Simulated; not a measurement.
# Ag2CdMgY2Na2S4, a composed functional: a self-consistent calculation at fixed positions

Program: an electronic-structure code (development build), plane waves with its own PAW datasets. The cell is a stack of two films. It was generated, and needn't be a real material.

## Input

Lengths are in Å, energies in eV and positions fractional. Keys for the starting density, mixing and convergence are left out.

```yaml
crystal:
  lattice:
    - [4.313824, -0.034063, -0.043395]
    - [-2.127412, -3.769138, -0.020486]
    - [-0.162104, 0.181956, 16.038446]
  atoms:
    - { symbol: Ag, position: [0.195013, 0.791313, 0.029499] }
    - { symbol: Ag, position: [0.501617, 0.388847, 0.159332] }
    - { symbol: Cd, position: [0.148948, 0.684116, 0.250677] }
    - { symbol: Mg, position: [0.818403, 0.041947, 0.095022] }
    - { symbol: "Y", position: [0.816596, 0.128089, 0.403519] }
    - { symbol: "Y", position: [0.153415, 0.804823, 0.735007] }
    - { symbol: Na, position: [0.450624, 0.416244, 0.577233] }
    - { symbol: Na, position: [0.701814, 0.095089, 0.907094] }
    - { symbol: S, position: [0.194474, 0.82011, 0.499006] }
    - { symbol: S, position: [0.40775, 0.333144, 0.830274] }
    - { symbol: S, position: [0.379872, 0.350908, 0.335284] }
    - { symbol: S, position: [0.843114, 0.091276, 0.674882] }
kpoints:
  mp_grid: { grid: [5, 5, 2], shift: [0.5, 0.5, 0.0] }
magnetization:
  spin_polarized: false
scf:
  occupations: { method: fermi_dirac }
  lower_state_search: "off"
hamiltonian:
  pseudopotentials: { kind: paw }
  xc: { exchange: slater, correlation: pbe }
basis:
  ecutwfc: 420
```

## Result

- Free energy: -38496.3061 eV per cell, -3208.0255 eV per atom (its zero depends on the PAW datasets)
- Energy extrapolated to zero smearing: -38496.2473 eV per cell
- Valence electrons: 132
- k-points at the start of the run: 26
- Spin: not polarised

Electrons near each atom are the smooth valence density's integral over a sphere (radii in Å: Ag 1.40, Cd 1.40, Mg 1.40, Y 1.40, Na 1.40, S 1.32). The spheres may overlap, only waves up to 11 Å⁻¹ are summed, and the values aren't ionic charges.

| Atom | Electrons |
|---|---|
| Ag 1 | 18.01 |
| Ag 2 | 18.07 |
| Cd 3 | 18.76 |
| Mg 4 | 9.10 |
| Y 5 | 8.89 |
| Y 6 | 8.97 |
| Na 7 | 8.39 |
| Na 8 | 8.49 |
| S 9 | 5.22 |
| S 10 | 5.30 |
| S 11 | 5.41 |
| S 12 | 5.38 |

Long-wave Fourier components of the smooth valence density, as its integral over the cell times exp(-iG·r), in electrons:

| h k l | d, Å | Re | Im |
|---|---|---|---|
| 0 0 1 | 16.033 | 17.7 | -25.6 |
| 0 0 2 | 8.017 | -7.26 | -18.2 |
| 0 0 3 | 5.344 | -2.20 | -3.65 |
| 0 0 4 | 4.008 | 3.62 | -1.82 |
| 0 1 0 | 3.785 | 1.17 | 5.61 |
| 1 0 0 | 3.772 | -2.36 | -18.3 |
| 1 -1 0 | 3.723 | -14.9 | -10.9 |
| 0 1 -1 | 3.702 | 2.88 | -5.85 |
| 1 0 -1 | 3.696 | 6.94 | -1.13 |
| 0 1 1 | 3.666 | 12.7 | 20.9 |
| 1 0 1 | 3.649 | -8.61 | -2.22 |
| 1 -1 -1 | 3.631 | -7.00 | -10.4 |
| 1 -1 1 | 3.621 | -14.8 | -0.70 |
| 0 1 -2 | 3.453 | 12.0 | -11.9 |

This state isn't known to be the ground state.
